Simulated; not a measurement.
# Te4Ce4Cu2, PBE: a self-consistent calculation at fixed positions

Program: an electronic-structure code (development build), plane waves with its own PAW datasets. The cell is a known structure type with other elements put in, then strained and with its atoms displaced. It was generated, and needn't be a real material.

## Input

Lengths are in Å, energies in eV and positions fractional. Keys for the starting density, mixing and convergence are left out.

```yaml
crystal:
  lattice:
    - [0.119146, -0.063873, 6.494862]
    - [7.301703, -0.025676, 0.129634]
    - [3.567063, 6.79172, -3.248155]
  atoms:
    - { symbol: Te, position: [0.890517, 0.354869, 0.778433] }
    - { symbol: Te, position: [0.113778, 0.674365, 0.22773] }
    - { symbol: Te, position: [0.603401, 0.093764, 0.225976] }
    - { symbol: Te, position: [0.381853, 0.910295, 0.813743] }
    - { symbol: Ce, position: [0.113185, 0.210918, 0.264153] }
    - { symbol: Ce, position: [0.858777, 0.817933, 0.706847] }
    - { symbol: Ce, position: [0.385942, 0.439893, 0.75278] }
    - { symbol: Ce, position: [0.630306, 0.533699, 0.273561] }
    - { symbol: Cu, position: [0.225975, 0.034017, 0.974536] }
    - { symbol: Cu, position: [0.738344, 0.997527, 0.973324] }
kpoints:
  mp_grid: { grid: [3, 3, 3], shift: [0.0, 0.0, 0.5] }
magnetization:
  spin_polarized: false
scf:
  occupations: { method: fermi_dirac }
  lower_state_search: "off"
hamiltonian:
  pseudopotentials: { kind: paw }
  xc: pbe
basis:
  ecutwfc: 420
```

## Result

- Free energy: -67478.6099 eV per cell, -6747.8610 eV per atom (its zero depends on the PAW datasets)
- Energy extrapolated to zero smearing: -67477.9086 eV per cell
- Valence electrons: 150
- k-points at the start of the run: 14
- Spin: not polarised

Electrons near each atom are the smooth valence density's integral over a sphere (radii in Å: Te 1.40, Ce 1.40, Cu 1.40). The spheres may overlap, only waves up to 11 Å⁻¹ are summed, and the values aren't ionic charges.

| Atom | Electrons |
|---|---|
| Te 1 | 14.19 |
| Te 2 | 14.12 |
| Te 3 | 14.13 |
| Te 4 | 14.26 |
| Ce 5 | 9.26 |
| Ce 6 | 9.28 |
| Ce 7 | 9.28 |
| Ce 8 | 9.26 |
| Cu 9 | 18.66 |
| Cu 10 | 18.52 |

Long-wave Fourier components of the smooth valence density, as its integral over the cell times exp(-iG·r), in electrons:

| h k l | d, Å | Re | Im |
|---|---|---|---|
| 0 0 1 | 6.771 | 42.8 | 4.56 |
| 0 1 0 | 6.442 | 31.8 | -4.51 |
| 0 1 1 | 6.407 | 35.8 | 1.08 |
| 1 0 -1 | 5.898 | -1.22 | -4.21 |
| 1 0 0 | 5.810 | 0.85 | 0.69 |
| 1 1 0 | 4.939 | -6.08 | -0.32 |
| 1 -1 -1 | 4.766 | -3.56 | -2.35 |
| 1 1 -1 | 4.027 | -23.3 | -1.31 |
| 1 1 1 | 3.954 | 17.1 | -5.44 |
| 1 -1 -2 | 3.916 | 23.5 | 7.23 |
| 1 -1 0 | 3.879 | -16.5 | -1.49 |
| 0 1 -1 | 3.850 | 34.9 | -7.41 |
| 0 1 2 | 3.828 | 38.3 | 9.89 |
| 1 0 -2 | 3.740 | -4.76 | 3.72 |

This state isn't known to be the ground state.
